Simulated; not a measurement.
# Tl2Br2, LDA with spin-orbit coupling: a self-consistent calculation at fixed positions

Program: an electronic-structure code (development build), plane waves with its own PAW datasets. The cell is a known structure type with other elements put in, at an estimated volume, with no exact symmetry. It was generated, and needn't be a real material.

## Input

Lengths are in Å, energies in eV and positions fractional. Keys for the starting density, mixing and convergence are left out.

```yaml
crystal:
  lattice:
    - [4.0061283, -0.06132236, -3.9555434]
    - [-0.0411006, 3.9826561, 0.02022076]
    - [4.01744884, -0.02087985, 3.96686394]
  atoms:
    - { symbol: Tl, position: [0.992932, 0.976093, 0.973498] }
    - { symbol: Tl, position: [0.482257, 0.001014, 0.518138] }
    - { symbol: Br, position: [0.993362, 0.4865, 0.506603] }
    - { symbol: Br, position: [0.506957, 0.491189, 0.002093] }
kpoints:
  mp_grid: { grid: [3, 5, 3], shift: [0.0, 0.0, 0.0] }
magnetization:
  noncollinear: true
  spin_orbit: true
scf:
  occupations: { method: fermi_dirac, width: 0.0845 }
hamiltonian:
  pseudopotentials: { kind: paw_fr }
  xc: lda
basis:
  ecutwfc: 420
```

## Result

- Free energy: -27752.3845 eV per cell, -6938.0961 eV per atom (its zero depends on the PAW datasets)
- Energy extrapolated to zero smearing: -27752.3845 eV per cell
- Valence electrons: 40
- k-points at the start of the run: 23
- Spin: spinor wavefunctions, with every site's spin moment under 0.01 μB

Electrons near each atom are the smooth valence density's integral over a sphere (radii in Å: Tl 1.40, Br 1.40). The spheres may overlap, only waves up to 11 Å⁻¹ are summed, and the values aren't ionic charges.

| Atom | Electrons |
|---|---|
| Tl 1 | 11.12 |
| Tl 2 | 11.12 |
| Br 3 | 5.98 |
| Br 4 | 5.98 |

Long-wave Fourier components of the smooth valence density, as its integral over the cell times exp(-iG·r), in electrons:

| h k l | d, Å | Re | Im |
|---|---|---|---|
| 0 0 1 | 5.645 | -0.07 | 3.09 |
| 1 0 0 | 5.628 | 0.06 | -0.23 |
| 1 0 1 | 4.011 | 8.81 | 2.06 |
| 0 1 0 | 3.982 | 8.90 | 0.66 |
| 1 0 -1 | 3.961 | 8.69 | 0.66 |
| 1 -1 0 | 3.284 | 0.00 | -1.87 |
| 0 1 -1 | 3.265 | 0.02 | -0.73 |
| 0 1 1 | 3.243 | -0.31 | 3.20 |
| 1 1 0 | 3.218 | -0.07 | 0.28 |
| 1 -1 1 | 2.855 | 18.2 | -0.10 |
| 1 -1 -1 | 2.823 | 17.5 | -0.47 |
| 0 0 2 | 2.823 | 17.4 | 0.37 |
| 2 0 0 | 2.814 | 17.7 | 1.97 |
| 1 1 1 | 2.797 | 17.3 | 2.39 |

This state isn't known to be the ground state.
